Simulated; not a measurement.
# Ba2S6Ta2, PBE: a self-consistent calculation at fixed positions

Program: an electronic-structure code (development build), plane waves with its own PAW datasets. The cell is strained, with displaced atoms. It was generated, and needn't be a real material.

## Input

Lengths are in Å, energies in eV and positions fractional. Keys for the starting density, mixing and convergence are left out.

```yaml
crystal:
  lattice:
    - [6.763835, -0.175903, -0.129116]
    - [-3.534254, 6.055237, 0.184122]
    - [-0.108332, 0.115837, 5.808046]
  atoms:
    - { symbol: Ba, position: [0.345097, 0.669887, 0.75589] }
    - { symbol: Ba, position: [0.657499, 0.321443, 0.257018] }
    - { symbol: S, position: [0.130791, 0.326496, 0.238964] }
    - { symbol: S, position: [0.824174, 0.158088, 0.7628] }
    - { symbol: S, position: [0.664691, 0.818775, 0.240941] }
    - { symbol: S, position: [0.82354, 0.648047, 0.760708] }
    - { symbol: S, position: [0.166131, 0.828574, 0.250701] }
    - { symbol: S, position: [0.341491, 0.174743, 0.763106] }
    - { symbol: Ta, position: [0.018817, 0.011372, 0.999598] }
    - { symbol: Ta, position: [0.993008, 0.986699, 0.502503] }
kpoints:
  mp_grid: { grid: [3, 3, 3], shift: [0.0, 0.5, 0.0] }
magnetization:
  spin_polarized: false
scf:
  occupations: { method: fermi_dirac }
  lower_state_search: "off"
hamiltonian:
  pseudopotentials: { kind: paw }
  xc: pbe
basis:
  ecutwfc: 420
```

## Result

- Free energy: -37190.6176 eV per cell, -3719.0618 eV per atom (its zero depends on the PAW datasets)
- Energy extrapolated to zero smearing: -37190.5705 eV per cell
- Valence electrons: 82
- k-points at the start of the run: 14
- Spin: not polarised

Electrons near each atom are the smooth valence density's integral over a sphere (radii in Å: Ba 1.40, S 1.32, Ta 1.40). The spheres may overlap, only waves up to 11 Å⁻¹ are summed, and the values aren't ionic charges.

| Atom | Electrons |
|---|---|
| Ba 1 | 7.30 |
| Ba 2 | 7.31 |
| S 3 | 5.47 |
| S 4 | 5.44 |
| S 5 | 5.48 |
| S 6 | 5.40 |
| S 7 | 5.46 |
| S 8 | 5.52 |
| Ta 9 | 11.47 |
| Ta 10 | 11.27 |

Long-wave Fourier components of the smooth valence density, as its integral over the cell times exp(-iG·r), in electrons:

| h k l | d, Å | Re | Im |
|---|---|---|---|
| 1 -1 0 | 6.007 | 18.4 | -0.55 |
| 0 1 0 | 5.958 | 18.7 | -0.15 |
| 0 0 1 | 5.802 | 1.69 | 0.15 |
| 1 0 0 | 5.753 | 18.0 | 0.39 |
| 1 -1 -1 | 4.285 | 2.72 | -0.23 |
| 0 1 1 | 4.239 | -2.18 | -1.62 |
| 1 0 -1 | 4.110 | -1.99 | -0.38 |
| 0 1 -1 | 4.079 | 2.34 | -1.16 |
| 1 -1 1 | 4.069 | -1.71 | 1.28 |
| 1 0 1 | 4.060 | 2.21 | -2.65 |
| 1 -2 0 | 3.502 | 17.2 | -1.24 |
| 2 -1 0 | 3.377 | 16.2 | -0.03 |
| 1 1 0 | 3.351 | 16.4 | -1.29 |
| 1 -2 -1 | 3.071 | 1.52 | 0.81 |

This state isn't known to be the ground state.
